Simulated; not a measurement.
# Cs2Te2Eu2, PBE +U: a self-consistent calculation at fixed positions

Program: an electronic-structure code (development build), plane waves with its own PAW datasets. The cell is a known structure type with other elements put in, at an estimated volume. It was generated, and needn't be a real material.

## Input

Lengths are in Å, energies in eV and positions fractional. Keys for the starting density, mixing and convergence are left out.

```yaml
crystal:
  lattice:
    - [5.25095157, 0.0, 0.0]
    - [0.0, 5.25095157, 0.0]
    - [0.0, 0.0, 8.50990912]
  atoms:
    - { symbol: Cs, position: [0.25, 0.25, 0.65] }
    - { symbol: Cs, position: [0.75, 0.75, 0.35] }
    - { symbol: Te, position: [0.25, 0.25, 0.21] }
    - { symbol: Te, position: [0.75, 0.75, 0.79] }
    - { symbol: Eu, position: [0.75, 0.25, 0.0] }
    - { symbol: Eu, position: [0.25, 0.75, 0.0] }
kpoints:
  mp_grid: { grid: [4, 4, 2], shift: [0.5, 0.5, 0.0] }
magnetization:
  spin_polarized: true
scf:
  occupations: { method: fermi_dirac }
hamiltonian:
  pseudopotentials: { kind: paw }
  xc: pbe
  hubbard:
    projectors: all-electron-ortho-atomic
    sites: [{ species: Eu, l: f, u_eff: 5.02 }]
basis:
  ecutwfc: 420
```

## Result

- Free energy: -42839.1631 eV per cell, -7139.8605 eV per atom (its zero depends on the PAW datasets)
- Energy extrapolated to zero smearing: -42839.0982 eV per cell
- Valence electrons: 84
- k-points at the start of the run: 6
- Spin: collinear
- Total spin moment of the cell: about 15.9 μB

Electrons near each atom are the smooth valence density's integral over a sphere (radii in Å: Cs 1.40, Te 1.40, Eu 1.40). The spheres may overlap, only waves up to 11 Å⁻¹ are summed, and the values aren't ionic charges. The spin moments are the program's own, from other spheres that don't overlap.

| Atom | Electrons | Spin moment, μB |
|---|---|---|
| Cs 1 | 6.70 | 0.09 |
| Cs 2 | 6.70 | 0.09 |
| Te 3 | 14.23 | -0.04 |
| Te 4 | 14.23 | -0.04 |
| Eu 5 | 14.97 | 7.16 |
| Eu 6 | 14.97 | 7.16 |

Long-wave Fourier components of the smooth valence density, as its integral over the cell times exp(-iG·r), in electrons:

| h k l | d, Å | Re | Im |
|---|---|---|---|
| 0 0 1 | 8.510 | 29.7 | 0.00 |
| 0 1 1 | 4.469 | -15.6 | 0.00 |
| 0 1 -1 | 4.469 | 15.6 | 0.00 |
| 1 0 1 | 4.469 | -15.6 | 0.00 |
| 1 0 -1 | 4.469 | 15.6 | 0.00 |
| 0 0 2 | 4.255 | 0.67 | 0.00 |
| 1 1 0 | 3.713 | -7.90 | 0.00 |
| 1 -1 0 | 3.713 | 7.90 | 0.00 |
| 1 1 1 | 3.403 | 20.9 | 0.00 |
| 1 1 -1 | 3.403 | 20.9 | 0.00 |
| 1 -1 1 | 3.403 | -20.9 | 0.00 |
| 1 -1 -1 | 3.403 | -20.9 | 0.00 |
| 0 1 2 | 3.306 | -16.6 | 0.00 |
| 0 1 -2 | 3.306 | 16.6 | 0.00 |

This state isn't known to be the ground state.
